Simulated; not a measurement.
# Mg8Zn8Ag16, RPBE: a self-consistent calculation at fixed positions

Program: an electronic-structure code (development build), plane waves with its own PAW datasets. The cell is strained, with displaced atoms. It was generated, and needn't be a real material.

## Input

Lengths are in Å, energies in eV and positions fractional. Keys for the starting density, mixing and convergence are left out.

```yaml
crystal:
  lattice:
    - [0.018047, 6.43862, 6.292765]
    - [9.742092, -3.20875, 0.01651]
    - [6.512871, 6.47193, -0.015263]
  atoms:
    - { symbol: Mg, position: [0.035593, 0.01015, 0.975085] }
    - { symbol: Mg, position: [0.976108, 0.989211, 0.531136] }
    - { symbol: Mg, position: [0.523825, 0.525126, 0.240197] }
    - { symbol: Mg, position: [0.515091, 0.498267, 0.746055] }
    - { symbol: Mg, position: [0.46581, 0.979381, 0.027145] }
    - { symbol: Mg, position: [0.504666, 0.00267, 0.507202] }
    - { symbol: Mg, position: [0.990123, 0.506461, 0.258601] }
    - { symbol: Mg, position: [0.019226, 0.514407, 0.737554] }
    - { symbol: Zn, position: [0.515369, 0.251572, 0.119714] }
    - { symbol: Zn, position: [0.520908, 0.25203, 0.634049] }
    - { symbol: Zn, position: [0.019923, 0.763524, 0.360753] }
    - { symbol: Zn, position: [0.971483, 0.746782, 0.896714] }
    - { symbol: Zn, position: [0.991233, 0.250269, 0.132646] }
    - { symbol: Zn, position: [0.995581, 0.255251, 0.619725] }
    - { symbol: Zn, position: [0.495379, 0.734494, 0.365653] }
    - { symbol: Zn, position: [0.517199, 0.769562, 0.850758] }
    - { symbol: Ag, position: [0.275122, 0.141374, 0.033699] }
    - { symbol: Ag, position: [0.241398, 0.122108, 0.568268] }
    - { symbol: Ag, position: [0.728804, 0.632835, 0.320734] }
    - { symbol: Ag, position: [0.780911, 0.630524, 0.815946] }
    - { symbol: Ag, position: [0.749139, 0.117395, 0.064056] }
    - { symbol: Ag, position: [0.756798, 0.114575, 0.575918] }
    - { symbol: Ag, position: [0.23223, 0.631144, 0.300647] }
    - { symbol: Ag, position: [0.271032, 0.640301, 0.790191] }
    - { symbol: Ag, position: [0.753191, 0.385609, 0.166608] }
    - { symbol: Ag, position: [0.744499, 0.374191, 0.683219] }
    - { symbol: Ag, position: [0.277988, 0.877808, 0.414962] }
    - { symbol: Ag, position: [0.227331, 0.876806, 0.956606] }
    - { symbol: Ag, position: [0.232327, 0.366575, 0.199952] }
    - { symbol: Ag, position: [0.235405, 0.348433, 0.68998] }
    - { symbol: Ag, position: [0.738006, 0.880564, 0.438142] }
    - { symbol: Ag, position: [0.721729, 0.85627, 0.964763] }
kpoints:
  mp_grid: { grid: [3, 3, 3], shift: [0.5, 0.0, 0.0] }
magnetization:
  spin_polarized: false
scf:
  occupations: { method: gaussian, width: 0.0931 }
  lower_state_search: "off"
hamiltonian:
  pseudopotentials: { kind: paw }
  xc: rpbe
basis:
  ecutwfc: 420
```

## Result

- Free energy: -163586.7287 eV per cell, -5112.0853 eV per atom (its zero depends on the PAW datasets)
- Energy extrapolated to zero smearing: -163586.7158 eV per cell
- Valence electrons: 480
- k-points at the start of the run: 14
- Spin: not polarised

Electrons near each atom are the smooth valence density's integral over a sphere (radii in Å: Mg 1.40, Zn 1.40, Ag 1.40). The spheres may overlap, only waves up to 11 Å⁻¹ are summed, and the values aren't ionic charges.

| Atom | Electrons |
|---|---|
| Mg 1 | 9.26 |
| Mg 2 | 9.10 |
| Mg 3 | 9.20 |
| Mg 4 | 9.08 |
| Mg 5 | 9.24 |
| Mg 6 | 9.08 |
| Mg 7 | 9.10 |
| Mg 8 | 9.11 |
| Zn 9 | 11.21 |
| Zn 10 | 11.33 |
| Zn 11 | 11.28 |
| Zn 12 | 11.35 |
| Zn 13 | 11.17 |
| Zn 14 | 11.27 |
| Zn 15 | 11.37 |
| Zn 16 | 11.26 |
| Ag 17 | 18.20 |
| Ag 18 | 18.12 |
| Ag 19 | 18.23 |
| Ag 20 | 18.20 |
| Ag 21 | 18.10 |
| Ag 22 | 18.23 |
| Ag 23 | 18.21 |
| Ag 24 | 18.11 |
| Ag 25 | 18.18 |
| Ag 26 | 18.21 |
| Ag 27 | 18.18 |
| Ag 28 | 18.23 |
| Ag 29 | 18.09 |
| Ag 30 | 18.15 |
| Ag 31 | 18.14 |
| Ag 32 | 18.27 |

Long-wave Fourier components of the smooth valence density, as its integral over the cell times exp(-iG·r), in electrons:

| h k l | d, Å | Re | Im |
|---|---|---|---|
| 0 1 1 | 7.823 | 12.3 | 4.59 |
| 1 0 1 | 7.773 | -1.11 | 3.28 |
| 0 1 0 | 7.424 | 4.90 | 5.40 |
| 1 -1 0 | 7.386 | -2.30 | -0.91 |
| 1 0 0 | 6.312 | -2.24 | 4.48 |
| 0 0 1 | 5.884 | 3.38 | -0.22 |
| 1 1 1 | 5.881 | -6.96 | -2.73 |
| 0 2 1 | 4.995 | -1.37 | 0.51 |
| 1 -1 1 | 4.971 | 5.79 | -7.28 |
| 1 1 2 | 4.591 | -1.05 | -11.2 |
| 1 -2 0 | 4.572 | 0.94 | 9.72 |
| 1 -2 -1 | 4.352 | 5.23 | -18.7 |
| 2 -1 1 | 4.327 | 13.9 | 3.28 |
| 1 -1 -1 | 4.305 | -1.72 | -22.4 |

This state isn't known to be the ground state.
